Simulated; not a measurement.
# V4O10, a composed functional: a self-consistent calculation at fixed positions

Program: an electronic-structure code (development build), plane waves with its own PAW datasets. The cell matches entry 1011174 of the Crystallography Open Database, at 1.000 times its volume per atom.

## Input

Lengths are in Å, energies in eV and positions fractional. Keys for the starting density, mixing and convergence are left out.

```yaml
crystal:
  lattice:
    - [11.48, 0.0, 0.0]
    - [0.0, 4.36, 0.0]
    - [0.0, 0.0, 3.555]
  atoms:
    - { symbol: V, position: [0.146, 0.095, 0.0] }
    - { symbol: V, position: [0.354, 0.905, 0.5] }
    - { symbol: V, position: [0.854, 0.095, 0.0] }
    - { symbol: V, position: [0.646, 0.905, 0.5] }
    - { symbol: O, position: [0.0, 0.17, 0.11] }
    - { symbol: O, position: [0.5, 0.83, 0.61] }
    - { symbol: O, position: [0.155, 0.45, 0.92] }
    - { symbol: O, position: [0.345, 0.55, 0.42] }
    - { symbol: O, position: [0.845, 0.45, 0.92] }
    - { symbol: O, position: [0.655, 0.55, 0.42] }
    - { symbol: O, position: [0.195, 0.04, 0.46] }
    - { symbol: O, position: [0.305, 0.96, 0.96] }
    - { symbol: O, position: [0.805, 0.04, 0.46] }
    - { symbol: O, position: [0.695, 0.96, 0.96] }
kpoints:
  mp_grid: { grid: [2, 4, 5], shift: [0.0, 0.5, 0.0] }
magnetization:
  spin_polarized: false
scf:
  occupations: { method: fermi_dirac }
  lower_state_search: "off"
hamiltonian:
  pseudopotentials: { kind: paw }
  xc: { exchange: r2scan, correlation: pbesol }
basis:
  ecutwfc: 500
```

## Result

- Free energy: -17385.0265 eV per cell, -1241.7876 eV per atom (its zero depends on the PAW datasets)
- Energy extrapolated to zero smearing: -17385.0264 eV per cell
- Valence electrons: 112
- k-points at the start of the run: 12
- Spin: not polarised

Electrons near each atom are the smooth valence density's integral over a sphere (radii in Å: V 1.40, O 0.95). The spheres may overlap, only waves up to 11 Å⁻¹ are summed, and the values aren't ionic charges.

| Atom | Electrons |
|---|---|
| V 1 | 14.68 |
| V 2 | 14.68 |
| V 3 | 14.68 |
| V 4 | 14.68 |
| O 5 | 5.85 |
| O 6 | 5.85 |
| O 7 | 5.75 |
| O 8 | 5.75 |
| O 9 | 5.75 |
| O 10 | 5.75 |
| O 11 | 5.88 |
| O 12 | 5.88 |
| O 13 | 5.88 |
| O 14 | 5.88 |

Long-wave Fourier components of the smooth valence density, as its integral over the cell times exp(-iG·r), in electrons:

| h k l | d, Å | Re | Im |
|---|---|---|---|
| 2 0 0 | 5.740 | -25.9 | 0.00 |
| 0 1 0 | 4.360 | 38.2 | 0.00 |
| 1 1 0 | 4.076 | 0.00 | -27.8 |
| 1 -1 0 | 4.076 | 0.00 | 27.8 |
| 2 1 0 | 3.472 | -10.8 | 0.00 |
| 2 -1 0 | 3.472 | -10.8 | 0.00 |
| 1 0 1 | 3.396 | 31.8 | -2.80 |
| 1 0 -1 | 3.396 | 31.8 | 2.80 |
| 3 1 0 | 2.876 | 0.00 | 17.9 |
| 3 -1 0 | 2.876 | 0.00 | -17.9 |
| 4 0 0 | 2.870 | -27.6 | 0.00 |
| 0 1 1 | 2.755 | -3.12 | -23.7 |
| 0 1 -1 | 2.755 | 3.12 | -23.7 |
| 1 1 1 | 2.679 | 5.11 | -8.33 |

This state isn't known to be the ground state.
